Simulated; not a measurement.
# Se2Er, RPBE with spin-orbit coupling: a self-consistent calculation at fixed positions

Program: an electronic-structure code (development build), plane waves with its own PAW datasets. The cell is a known structure type with other elements put in, at an estimated volume. It was generated, and needn't be a real material.

## Input

Lengths are in Å, energies in eV and positions fractional. Keys for the starting density, mixing and convergence are left out.

```yaml
crystal:
  lattice:
    - [2.39628804, 4.15049182, 0.0]
    - [-2.39628804, 4.15049182, 0.0]
    - [0.0, 0.0, 3.44385185]
  atoms:
    - { symbol: Se, position: [0.3333, 0.3334, 0.5] }
    - { symbol: Se, position: [0.6666, 0.6667, 0.5] }
    - { symbol: Er, position: [0.0, 0.0, 0.0], spin: 3, spin_axis: [0.0, 0.0, 1.0] }
kpoints:
  mp_grid: { grid: [4, 4, 5], shift: [0.0, 0.0, 0.0] }
magnetization:
  noncollinear: true
  spin_orbit: true
scf:
  occupations: { method: gaussian, width: 0.038 }
hamiltonian:
  pseudopotentials: { kind: paw_fr }
  xc: rpbe
basis:
  ecutwfc: 420
```

## Result

- Free energy: -23065.9311 eV per cell, -7688.6437 eV per atom (its zero depends on the PAW datasets)
- Energy extrapolated to zero smearing: -23065.9278 eV per cell
- Valence electrons: 54
- k-points at the start of the run: 30
- Spin: spinor wavefunctions
- Total spin moment of the cell: about (0.0, 0.0, 2.4) μB

Electrons near each atom are the smooth valence density's integral over a sphere (radii in Å: Se 1.40, Er 1.40). The spheres may overlap, only waves up to 11 Å⁻¹ are summed, and the values aren't ionic charges. The spin moments are the program's own, under a smooth weight round each atom that overlaps its neighbours', so an atom can show some of a neighbour's spin and they needn't add up to the total.

| Atom | Electrons | Spin moment (x, y, z), μB |
|---|---|---|
| Se 1 | 15.00 | 0.00, 0.00, 0.02 |
| Se 2 | 15.00 | 0.00, 0.00, 0.02 |
| Er 3 | 19.80 | 0.00, 0.00, 2.20 |

Long-wave Fourier components of the smooth valence density, as its integral over the cell times exp(-iG·r), in electrons:

| h k l | d, Å | Re | Im |
|---|---|---|---|
| 0 1 0 | 4.151 | 4.21 | 0.00 |
| 1 0 0 | 4.151 | 4.21 | 0.00 |
| 1 1 0 | 4.151 | 4.21 | 0.00 |
| 0 0 1 | 3.444 | -7.93 | 0.00 |
| 0 1 1 | 2.650 | 23.2 | 0.00 |
| 0 1 -1 | 2.650 | 23.2 | 0.00 |
| 1 0 1 | 2.650 | 23.2 | 0.00 |
| 1 0 -1 | 2.650 | 23.2 | 0.00 |
| 1 1 1 | 2.650 | 23.2 | 0.00 |
| 1 1 -1 | 2.650 | 23.2 | 0.00 |
| 1 -1 0 | 2.396 | 30.7 | 0.01 |
| 1 2 0 | 2.396 | 30.7 | -0.01 |
| 2 1 0 | 2.396 | 30.7 | 0.01 |
| 0 2 0 | 2.075 | 2.52 | 0.01 |

This state isn't known to be the ground state. An open f shell has many self-consistent states, and a run often ends in a higher one.
